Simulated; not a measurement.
# Rb4Al4F16, a composed functional: a self-consistent calculation at fixed positions

Program: an electronic-structure code (development build), plane waves with its own PAW datasets. The cell is a slab in vacuum. It was generated, and needn't be a real material.

## Input

Lengths are in Å, energies in eV and positions fractional. Keys for the starting density, mixing and convergence are left out.

```yaml
crystal:
  lattice:
    - [6.213154, 0.0, 0.0]
    - [0.008748, -5.075743, 0.0]
    - [0.0, 0.0, 26.03878017]
  atoms:
    - { symbol: Rb, position: [0.510307, 0.46662, 0.3338348] }
    - { symbol: Rb, position: [0.500141, 0.453281, 0.52289853] }
    - { symbol: Rb, position: [0.475679, 0.991182, 0.42747853] }
    - { symbol: Rb, position: [0.495251, 0.95946, 0.61949626] }
    - { symbol: Al, position: [0.970803, 0.025007, 0.32954399] }
    - { symbol: Al, position: [0.000377, 0.993363, 0.51932227] }
    - { symbol: Al, position: [0.953993, 0.440896, 0.43195216] }
    - { symbol: Al, position: [0.000534, 0.538039, 0.63403861] }
    - { symbol: F, position: [0.002263, 0.671386, 0.3759809] }
    - { symbol: F, position: [0.017902, 0.698233, 0.57231317] }
    - { symbol: F, position: [0.015076, 0.21767, 0.381997] }
    - { symbol: F, position: [0.031484, 0.242773, 0.58488589] }
    - { symbol: F, position: [0.984392, 0.242662, 0.48147929] }
    - { symbol: F, position: [0.992292, 0.286599, 0.67356382] }
    - { symbol: F, position: [0.975888, 0.706069, 0.47887861] }
    - { symbol: F, position: [0.04475, 0.7968, 0.66894869] }
    - { symbol: F, position: [0.277253, 0.017092, 0.33316156] }
    - { symbol: F, position: [0.309484, 0.014292, 0.52963709] }
    - { symbol: F, position: [0.739822, 0.467762, 0.43131847] }
    - { symbol: F, position: [0.749237, 0.507956, 0.62291432] }
    - { symbol: F, position: [0.725099, 0.942191, 0.32643618] }
    - { symbol: F, position: [0.773249, 0.965896, 0.52867909] }
    - { symbol: F, position: [0.276962, 0.444181, 0.42924337] }
    - { symbol: F, position: [0.261571, 0.468677, 0.62787046] }
kpoints:
  mp_grid: { grid: [3, 4, 1], shift: [0.0, 0.0, 0.0] }
magnetization:
  spin_polarized: false
scf:
  occupations: { method: cold, width: 0.0195 }
  lower_state_search: "off"
hamiltonian:
  pseudopotentials: { kind: paw }
  xc:
    exchange: { pbe: { weight: 1.0, kappa: 1.17, mu: 0.2741 } }
    correlation: pbe
efield:
  axis: 3
  dipole_correction: true
  amplitude: -0.083
basis:
  ecutwfc: 420
```

## Result

- Free energy: -28465.5130 eV per cell, -1186.0630 eV per atom (its zero depends on the PAW datasets)
- Energy extrapolated to zero smearing: -28465.5120 eV per cell
- Valence electrons: 160
- k-points at the start of the run: 7
- Spin: not polarised

Electrons near each atom are the smooth valence density's integral over a sphere (radii in Å: Rb 1.40, Al 1.40, F 0.96). The spheres may overlap, only waves up to 11 Å⁻¹ are summed, and the values aren't ionic charges.

| Atom | Electrons |
|---|---|
| Rb 1 | 7.47 |
| Rb 2 | 7.49 |
| Rb 3 | 7.49 |
| Rb 4 | 7.47 |
| Al 5 | 4.21 |
| Al 6 | 6.41 |
| Al 7 | 7.73 |
| Al 8 | 7.27 |
| F 9 | 6.77 |
| F 10 | 6.81 |
| F 11 | 6.89 |
| F 12 | 6.72 |
| F 13 | 6.96 |
| F 14 | 6.70 |
| F 15 | 6.86 |
| F 16 | 6.75 |
| F 17 | 6.73 |
| F 18 | 6.75 |
| F 19 | 6.99 |
| F 20 | 6.83 |
| F 21 | 6.82 |
| F 22 | 6.94 |
| F 23 | 6.76 |
| F 24 | 6.77 |

Long-wave Fourier components of the smooth valence density, as its integral over the cell times exp(-iG·r), in electrons:

| h k l | d, Å | Re | Im |
|---|---|---|---|
| 0 0 1 | 26.039 | -122 | -3.45 |
| 0 0 2 | 13.019 | 40.7 | 1.61 |
| 0 0 3 | 8.680 | 22.5 | 3.29 |
| 0 0 4 | 6.510 | -31.6 | -4.55 |
| 1 0 0 | 6.213 | 26.0 | -2.36 |
| 1 0 1 | 6.043 | -16.9 | 13.1 |
| 1 0 -1 | 6.043 | -22.3 | -10.2 |
| 1 0 2 | 5.607 | 3.24 | -8.41 |
| 1 0 -2 | 5.607 | 8.31 | 10.4 |
| 0 0 5 | 5.208 | 3.70 | -0.12 |
| 0 1 0 | 5.076 | -4.36 | -4.90 |
| 1 0 3 | 5.052 | 4.76 | -7.73 |
| 1 0 -3 | 5.052 | 4.57 | 0.04 |
| 0 1 1 | 4.982 | 3.46 | -2.69 |

This state isn't known to be the ground state.
